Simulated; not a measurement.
# Br6SnCs2, r2SCAN: a self-consistent calculation at fixed positions

Program: an electronic-structure code (development build), plane waves with its own PAW datasets. The cell is a known structure type with other elements put in, at an estimated volume. It was generated, and needn't be a real material.

## Input

Lengths are in Å, energies in eV and positions fractional. Keys for the starting density, mixing and convergence are left out.

```yaml
crystal:
  lattice:
    - [0.0, 5.279666, 5.279666]
    - [5.279666, 0.0, 5.279666]
    - [5.279666, 5.279666, 0.0]
  atoms:
    - { symbol: Br, position: [0.74535, 0.25465, 0.25465] }
    - { symbol: Br, position: [0.25465, 0.74535, 0.25465] }
    - { symbol: Br, position: [0.25465, 0.74535, 0.74535] }
    - { symbol: Br, position: [0.74535, 0.25465, 0.74535] }
    - { symbol: Br, position: [0.25465, 0.25465, 0.74535] }
    - { symbol: Br, position: [0.74535, 0.74535, 0.25465] }
    - { symbol: Sn, position: [0.5, 0.5, 0.5] }
    - { symbol: Cs, position: [0.25, 0.25, 0.25] }
    - { symbol: Cs, position: [0.75, 0.75, 0.75] }
kpoints:
  mp_grid: { grid: [3, 3, 3], shift: [0.0, 0.0, 0.0] }
magnetization:
  spin_polarized: false
scf:
  occupations: { method: fermi_dirac }
  lower_state_search: "off"
hamiltonian:
  pseudopotentials: { kind: paw }
  xc: r2scan
basis:
  ecutwfc: 500
```

## Result

- Free energy: -34180.4619 eV per cell, -3797.8291 eV per atom (its zero depends on the PAW datasets)
- Energy extrapolated to zero smearing: -34180.4619 eV per cell
- Valence electrons: 74
- k-points at the start of the run: 4
- Spin: not polarised

Electrons near each atom are the smooth valence density's integral over a sphere (radii in Å: Br 1.40, Sn 1.40, Cs 1.40). The spheres may overlap, only waves up to 11 Å⁻¹ are summed, and the values aren't ionic charges.

| Atom | Electrons |
|---|---|
| Br 1 | 6.13 |
| Br 2 | 6.13 |
| Br 3 | 6.13 |
| Br 4 | 6.13 |
| Br 5 | 6.13 |
| Br 6 | 6.13 |
| Sn 7 | 12.19 |
| Cs 8 | 6.69 |
| Cs 9 | 6.69 |

Long-wave Fourier components of the smooth valence density, as its integral over the cell times exp(-iG·r), in electrons:

| h k l | d, Å | Re | Im |
|---|---|---|---|
| 0 0 1 | 6.096 | -12.8 | 0.00 |
| 0 1 0 | 6.096 | -12.8 | 0.00 |
| 1 0 0 | 6.096 | -12.8 | 0.00 |
| 1 1 1 | 6.096 | -12.8 | 0.00 |
| 0 1 1 | 5.280 | 9.69 | 0.00 |
| 1 0 1 | 5.280 | 9.69 | 0.00 |
| 1 1 0 | 5.280 | 9.69 | 0.00 |
| 0 1 -1 | 3.733 | 9.88 | 0.00 |
| 1 0 -1 | 3.733 | 9.88 | 0.00 |
| 1 1 2 | 3.733 | 9.88 | 0.00 |
| 1 2 1 | 3.733 | 9.88 | 0.00 |
| 1 -1 0 | 3.733 | 9.88 | 0.00 |
| 2 1 1 | 3.733 | 9.88 | 0.00 |
| 0 1 2 | 3.184 | -8.24 | 0.00 |

This state isn't known to be the ground state.
